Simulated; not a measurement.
# Zn2Bi2Se2, r2SCAN +U: a self-consistent calculation at fixed positions

Program: an electronic-structure code (development build), plane waves with its own PAW datasets. The cell is a known structure type with other elements put in, then strained and with its atoms displaced. It was generated, and needn't be a real material.

## Input

Lengths are in Å, energies in eV and positions fractional. Keys for the starting density, mixing and convergence are left out.

```yaml
crystal:
  lattice:
    - [4.728279, -0.052305, -0.089593]
    - [-2.409437, 4.059484, 0.06617]
    - [-0.181425, 0.049976, 9.281385]
  atoms:
    - { symbol: Zn, position: [0.360966, 0.671275, 0.733601] }
    - { symbol: Zn, position: [0.675429, 0.321623, 0.272762] }
    - { symbol: Bi, position: [0.28816, 0.665152, 0.243816] }
    - { symbol: Bi, position: [0.701932, 0.329834, 0.757169] }
    - { symbol: Se, position: [0.047262, 0.082613, 0.013984] }
    - { symbol: Se, position: [0.982861, 0.975863, 0.51416] }
kpoints:
  mp_grid: { grid: [5, 5, 2], shift: [0.5, 0.0, 0.0] }
magnetization:
  spin_polarized: false
scf:
  occupations: { method: fermi_dirac, width: 0.0768 }
  lower_state_search: "off"
hamiltonian:
  pseudopotentials: { kind: paw }
  xc: r2scan
  hubbard:
    projectors: all-electron-ortho-atomic
    sites: [{ species: Zn, l: d, u_eff: 6.34 }]
basis:
  ecutwfc: 500
```

## Result

- Free energy: -42427.5576 eV per cell, -7071.2596 eV per atom (its zero depends on the PAW datasets)
- Energy extrapolated to zero smearing: -42427.5089 eV per cell
- Valence electrons: 86
- k-points at the start of the run: 26
- Spin: not polarised

Electrons near each atom are the smooth valence density's integral over a sphere (radii in Å: Zn 1.40, Bi 1.40, Se 1.40). The spheres may overlap, only waves up to 11 Å⁻¹ are summed, and the values aren't ionic charges.

| Atom | Electrons |
|---|---|
| Zn 1 | 11.08 |
| Zn 2 | 11.12 |
| Bi 3 | 12.78 |
| Bi 4 | 12.74 |
| Se 5 | 14.71 |
| Se 6 | 14.71 |

Eigenvalues of the Hubbard occupation matrices (for one spin):

- Zn 1 3d: 1.00 1.00 1.00 1.00 1.00
- Zn 2 3d: 1.00 1.00 1.00 1.00 1.00

Long-wave Fourier components of the smooth valence density, as its integral over the cell times exp(-iG·r), in electrons:

| h k l | d, Å | Re | Im |
|---|---|---|---|
| 0 0 1 | 9.276 | -1.64 | 0.07 |
| 0 0 2 | 4.638 | -15.1 | -3.80 |
| 1 -1 0 | 4.116 | 1.46 | 3.37 |
| 1 0 0 | 4.038 | 8.96 | -1.32 |
| 0 1 0 | 4.032 | 4.93 | -4.74 |
| 1 -1 -1 | 3.817 | 2.30 | 0.95 |
| 1 0 -1 | 3.741 | 3.94 | -2.97 |
| 0 1 1 | 3.712 | -1.44 | -7.57 |
| 1 -1 1 | 3.710 | -1.79 | 5.75 |
| 0 1 -1 | 3.685 | -0.21 | -7.62 |
| 1 0 1 | 3.666 | -2.80 | -7.57 |
| 1 -1 -2 | 3.139 | 36.7 | 5.61 |
| 0 0 3 | 3.092 | 4.14 | -0.34 |
| 1 0 -2 | 3.088 | 39.7 | 1.04 |

This state isn't known to be the ground state.
